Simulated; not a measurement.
# EuB2Ir2, r2SCAN: a self-consistent calculation at fixed positions

Program: an electronic-structure code (development build), plane waves with its own PAW datasets. The cell is a known structure type with other elements put in, at an estimated volume. It was generated, and needn't be a real material.

## Input

Lengths are in Å, energies in eV and positions fractional. Keys for the starting density, mixing and convergence are left out.

```yaml
crystal:
  lattice:
    - [0.0, 3.792753, 0.0]
    - [3.792753, 0.0, 0.0]
    - [1.896376, 1.896376, -4.705099]
  atoms:
    - { symbol: Eu, position: [0.0, 0.0, 0.0] }
    - { symbol: B, position: [0.3739, 0.3739, 0.2522] }
    - { symbol: B, position: [0.6261, 0.6261, 0.7478] }
    - { symbol: Ir, position: [0.75, 0.25, 0.5] }
    - { symbol: Ir, position: [0.25, 0.75, 0.5] }
kpoints:
  mp_grid: { grid: [5, 5, 4], shift: [0.5, 0.5, 0.0] }
magnetization:
  spin_polarized: false
scf:
  occupations: { method: fermi_dirac }
  lower_state_search: "off"
hamiltonian:
  pseudopotentials: { kind: paw }
  xc: r2scan
basis:
  ecutwfc: 500
```

## Result

- Free energy: -32986.5821 eV per cell, -6597.3164 eV per atom (its zero depends on the PAW datasets)
- Energy extrapolated to zero smearing: -32986.5078 eV per cell
- Valence electrons: 57
- k-points at the start of the run: 33
- Spin: not polarised

Electrons near each atom are the smooth valence density's integral over a sphere (radii in Å: Eu 1.40, B 1.15, Ir 1.40). The spheres may overlap, only waves up to 11 Å⁻¹ are summed, and the values aren't ionic charges.

| Atom | Electrons |
|---|---|
| Eu 1 | 14.83 |
| B 2 | 2.92 |
| B 3 | 2.92 |
| Ir 4 | 16.45 |
| Ir 5 | 16.45 |

Long-wave Fourier components of the smooth valence density, as the integral over the cell of the density times exp(-iG·r), in electrons:

| h k l | d, Å | Re | Im |
|---|---|---|---|
| 0 0 1 | 4.705 | -14.1 | 0.00 |
| 0 1 1 | 3.518 | 8.55 | 0.00 |
| 1 0 1 | 3.518 | 8.55 | 0.00 |
| 0 1 0 | 3.518 | 8.55 | 0.00 |
| 1 0 0 | 3.518 | 8.55 | 0.00 |
| 1 1 1 | 2.682 | -6.87 | 0.00 |
| 1 -1 0 | 2.682 | -6.88 | 0.00 |
| 0 1 2 | 2.417 | 8.85 | 0.00 |
| 1 0 2 | 2.417 | 8.85 | 0.00 |
| 0 1 -1 | 2.417 | 8.85 | 0.00 |
| 1 0 -1 | 2.417 | 8.85 | 0.00 |
| 0 0 2 | 2.353 | 20.3 | 0.00 |
| 1 1 0 | 2.330 | 21.9 | 0.00 |
| 1 1 2 | 2.330 | 21.9 | 0.00 |

A later search on this cell and these settings reached a state 12 meV per atom lower, so the state above isn't the ground state. Spin polarisation was switched off, and a magnetic state may lie much lower.
